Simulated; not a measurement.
# Bi4F8, PBE: a self-consistent calculation at fixed positions

Program: an electronic-structure code (development build), plane waves with its own PAW datasets. The cell is disordered. It was generated, and needn't be a real material.

## Input

Lengths are in Å, energies in eV and positions fractional. Keys for the starting density, mixing and convergence are left out.

```yaml
crystal:
  lattice:
    - [6.89166, -1.272281, -0.105367]
    - [0.509379, 5.047943, 0.307475]
    - [0.734306, -0.360812, 5.78529]
  atoms:
    - { symbol: Bi, position: [0.910246, 0.566221, 0.306809] }
    - { symbol: Bi, position: [0.06154, 0.853174, 0.773011] }
    - { symbol: Bi, position: [0.357823, 0.494558, 0.030939] }
    - { symbol: Bi, position: [0.668941, 0.040989, 0.098059] }
    - { symbol: F, position: [0.220381, 0.382666, 0.472031] }
    - { symbol: F, position: [0.01036, 0.344229, 0.903809] }
    - { symbol: F, position: [0.535288, 0.644556, 0.395304] }
    - { symbol: F, position: [0.411486, 0.981815, 0.47837] }
    - { symbol: F, position: [0.582867, 0.849137, 0.694497] }
    - { symbol: F, position: [0.741408, 0.539315, 0.91806] }
    - { symbol: F, position: [0.610825, 0.299047, 0.706417] }
    - { symbol: F, position: [0.063151, 0.079745, 0.353897] }
kpoints:
  mp_grid: { grid: [3, 4, 3], shift: [0.5, 0.0, 0.0] }
magnetization:
  spin_polarized: false
scf:
  occupations: { method: fermi_dirac }
  lower_state_search: "off"
hamiltonian:
  pseudopotentials: { kind: paw }
  xc: pbe
basis:
  ecutwfc: 420
```

## Result

- Free energy: -56041.7882 eV per cell, -4670.1490 eV per atom (its zero depends on the PAW datasets)
- Energy extrapolated to zero smearing: -56041.6912 eV per cell
- Valence electrons: 116
- k-points at the start of the run: 19
- Spin: not polarised

Electrons near each atom are the smooth valence density's integral over a sphere (radii in Å: Bi 1.40, F 0.96). The spheres may overlap, only waves up to 11 Å⁻¹ are summed, and the values aren't ionic charges.

| Atom | Electrons |
|---|---|
| Bi 1 | 12.47 |
| Bi 2 | 12.47 |
| Bi 3 | 12.43 |
| Bi 4 | 12.47 |
| F 5 | 6.57 |
| F 6 | 6.63 |
| F 7 | 6.56 |
| F 8 | 6.54 |
| F 9 | 6.54 |
| F 10 | 6.62 |
| F 11 | 6.56 |
| F 12 | 6.59 |

Long-wave Fourier components of the smooth valence density, as its integral over the cell times exp(-iG·r), in electrons:

| h k l | d, Å | Re | Im |
|---|---|---|---|
| 1 0 0 | 6.933 | -1.16 | 5.86 |
| 0 0 1 | 5.799 | 3.90 | -0.42 |
| 0 1 0 | 5.064 | -8.56 | 4.06 |
| 1 0 1 | 4.740 | 1.81 | 8.66 |
| 1 -1 0 | 4.265 | 0.86 | 3.61 |
| 1 0 -1 | 4.205 | 1.07 | 11.0 |
| 1 1 0 | 3.934 | -6.27 | 0.65 |
| 0 1 1 | 3.856 | -10.7 | 1.17 |
| 0 1 -1 | 3.775 | -5.85 | -9.12 |
| 1 -1 1 | 3.533 | 7.23 | 5.10 |
| 2 0 0 | 3.467 | 14.2 | -12.7 |
| 1 1 1 | 3.393 | 7.52 | 23.1 |
| 1 -1 -1 | 3.347 | -11.5 | 7.51 |
| 2 0 1 | 3.148 | 5.62 | 5.79 |

This state isn't known to be the ground state.
